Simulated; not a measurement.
# Se8In5Ag, a composed functional: a self-consistent calculation at fixed positions

Program: an electronic-structure code (development build), plane waves with its own PAW datasets. The cell is a crystal's, with a point defect. It was generated, and needn't be a real material.

## Input

Lengths are in Å, energies in eV and positions fractional. Keys for the starting density, mixing and convergence are left out.

```yaml
crystal:
  lattice:
    - [5.731882, -0.01977, -0.090642]
    - [-0.01977, 5.42809, -0.057039]
    - [-0.181839, -0.114427, 11.549973]
  atoms:
    - { symbol: Se, position: [0.016035, 0.497192, 0.256357] }
    - { symbol: In, position: [0.475627, 0.993336, 0.739078] }
    - { symbol: In, position: [0.987194, 0.495019, 0.74145] }
    - { symbol: In, position: [0.486385, 0.015706, 0.25065] }
    - { symbol: Ag, position: [0.98554, 0.991504, 0.50342] }
    - { symbol: In, position: [0.50924, 0.48814, 0.993031] }
    - { symbol: Se, position: [0.229327, 0.217412, 0.105492] }
    - { symbol: Se, position: [0.229535, 0.76806, 0.88652] }
    - { symbol: Se, position: [0.75354, 0.775246, 0.112138] }
    - { symbol: Se, position: [0.764027, 0.227925, 0.888948] }
    - { symbol: Se, position: [0.726797, 0.745544, 0.618671] }
    - { symbol: In, position: [0.711438, 0.298114, 0.382299] }
    - { symbol: Se, position: [0.300122, 0.279137, 0.615472] }
    - { symbol: Se, position: [0.272521, 0.707554, 0.380887] }
kpoints:
  mp_grid: { grid: [3, 4, 2], shift: [0.0, 0.0, 0.0] }
magnetization:
  spin_polarized: false
scf:
  occupations: { method: fermi_dirac, width: 0.0222 }
  lower_state_search: "off"
hamiltonian:
  pseudopotentials: { kind: paw }
  xc: { exchange: r2scan, correlation: pbe }
total_charge: 2
basis:
  ecutwfc: 500
```

## Result

- Free energy: -79502.4337 eV per cell, -5678.7453 eV per atom (its zero depends on the PAW datasets)
- Energy extrapolated to zero smearing: -79502.4310 eV per cell
- Valence electrons: 210
- k-points at the start of the run: 14
- Spin: not polarised

Electrons near each atom are the smooth valence density's integral over a sphere (radii in Å: Se 1.40, In 1.40, Ag 1.40). The spheres may overlap, only waves up to 11 Å⁻¹ are summed, and the values aren't ionic charges.

| Atom | Electrons |
|---|---|
| Se 1 | 14.98 |
| In 2 | 11.61 |
| In 3 | 11.45 |
| In 4 | 11.61 |
| Ag 5 | 18.06 |
| In 6 | 11.61 |
| Se 7 | 15.01 |
| Se 8 | 15.11 |
| Se 9 | 15.02 |
| Se 10 | 15.14 |
| Se 11 | 15.25 |
| In 12 | 11.44 |
| Se 13 | 15.15 |
| Se 14 | 15.04 |

Long-wave Fourier components of the smooth valence density, as its integral over the cell times exp(-iG·r), in electrons:

| h k l | d, Å | Re | Im |
|---|---|---|---|
| 0 0 1 | 11.544 | -4.00 | 0.34 |
| 0 0 2 | 5.772 | -3.61 | -4.39 |
| 1 0 0 | 5.730 | 3.36 | -3.79 |
| 0 1 0 | 5.427 | 1.52 | 2.69 |
| 1 0 -1 | 5.198 | -11.1 | 5.32 |
| 1 0 1 | 5.069 | -18.9 | -2.25 |
| 0 1 -1 | 4.951 | -13.4 | -9.16 |
| 0 1 1 | 4.873 | -11.3 | 0.54 |
| 1 0 -2 | 4.132 | -2.02 | 1.07 |
| 1 0 2 | 4.003 | 6.84 | 5.76 |
| 0 1 -2 | 3.995 | 12.5 | 6.72 |
| 1 -1 0 | 3.955 | -9.36 | -1.60 |
| 1 1 0 | 3.925 | -16.7 | 4.62 |
| 0 1 2 | 3.914 | 7.01 | -7.80 |

This state isn't known to be the ground state.
